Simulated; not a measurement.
# Cd3Ge2S8K2, a composed functional: a self-consistent calculation at fixed positions

Program: an electronic-structure code (development build), plane waves with its own PAW datasets. The cell is a known structure type with other elements put in, at an estimated volume. It was generated, and needn't be a real material.

## Input

Lengths are in Å, energies in eV and positions fractional. Keys for the starting density, mixing and convergence are left out.

```yaml
crystal:
  lattice:
    - [4.772095, 4.158349, 0.0]
    - [4.772095, -4.158349, 0.0]
    - [0.777129, 0.0, -9.581362]
  atoms:
    - { symbol: Cd, position: [0.63938, 0.36062, 0.5] }
    - { symbol: Cd, position: [0.15704, 0.84296, 0.5] }
    - { symbol: Cd, position: [0.47977, 0.52023, 0.0] }
    - { symbol: Ge, position: [0.10308, 0.42846, 0.27003] }
    - { symbol: Ge, position: [0.57154, 0.89692, 0.72997] }
    - { symbol: S, position: [0.226, 0.2706, 0.4598] }
    - { symbol: S, position: [0.7294, 0.774, 0.5402] }
    - { symbol: S, position: [0.248, 0.2766, 0.0777] }
    - { symbol: S, position: [0.7234, 0.752, 0.9223] }
    - { symbol: S, position: [0.7606, 0.3964, 0.2591] }
    - { symbol: S, position: [0.6036, 0.2394, 0.7409] }
    - { symbol: S, position: [0.1622, 0.7646, 0.2555] }
    - { symbol: S, position: [0.2354, 0.8378, 0.7445] }
    - { symbol: K, position: [0.6326, 0.936, 0.2286] }
    - { symbol: K, position: [0.064, 0.3674, 0.7714] }
kpoints:
  mp_grid: { grid: [3, 3, 2], shift: [0.5, 0.5, 0.0] }
magnetization:
  spin_polarized: false
scf:
  occupations: { method: fermi_dirac }
  lower_state_search: "off"
hamiltonian:
  pseudopotentials: { kind: paw }
  xc: { exchange: { rpw86: 0.43, b88: 0.57 }, correlation: lyp }
basis:
  ecutwfc: 420
```

## Result

- Free energy: -43874.3703 eV per cell, -2924.9580 eV per atom (its zero depends on the PAW datasets)
- Energy extrapolated to zero smearing: -43874.3703 eV per cell
- Valence electrons: 154
- k-points at the start of the run: 8
- Spin: not polarised

Electrons near each atom are the smooth valence density's integral over a sphere (radii in Å: Cd 1.40, Ge 1.40, S 1.32, K 1.40). The spheres may overlap, only waves up to 11 Å⁻¹ are summed, and the values aren't ionic charges.

| Atom | Electrons |
|---|---|
| Cd 1 | 18.78 |
| Cd 2 | 18.76 |
| Cd 3 | 18.82 |
| Ge 4 | 13.48 |
| Ge 5 | 13.48 |
| S 6 | 5.41 |
| S 7 | 5.41 |
| S 8 | 5.42 |
| S 9 | 5.42 |
| S 10 | 5.43 |
| S 11 | 5.43 |
| S 12 | 5.40 |
| S 13 | 5.40 |
| K 14 | 7.83 |
| K 15 | 7.83 |

Long-wave Fourier components of the smooth valence density, as its integral over the cell times exp(-iG·r), in electrons:

| h k l | d, Å | Re | Im |
|---|---|---|---|
| 0 0 1 | 9.581 | -22.1 | 0.00 |
| 0 1 0 | 6.261 | -20.0 | 4.23 |
| 1 0 0 | 6.261 | -20.0 | -4.23 |
| 0 1 1 | 5.374 | -24.3 | 16.4 |
| 1 0 1 | 5.374 | -24.3 | -16.4 |
| 0 1 -1 | 5.118 | -7.17 | -14.9 |
| 1 0 -1 | 5.118 | -7.17 | 14.9 |
| 0 0 2 | 4.791 | 9.48 | 0.00 |
| 1 1 0 | 4.756 | 10.1 | 0.00 |
| 1 1 1 | 4.405 | -7.56 | 0.00 |
| 1 -1 0 | 4.158 | -4.16 | -1.55 |
| 1 1 -1 | 4.130 | -21.5 | 0.00 |
| 0 1 2 | 3.906 | -15.1 | -5.27 |
| 1 0 2 | 3.906 | -15.1 | 5.27 |

This state isn't known to be the ground state.
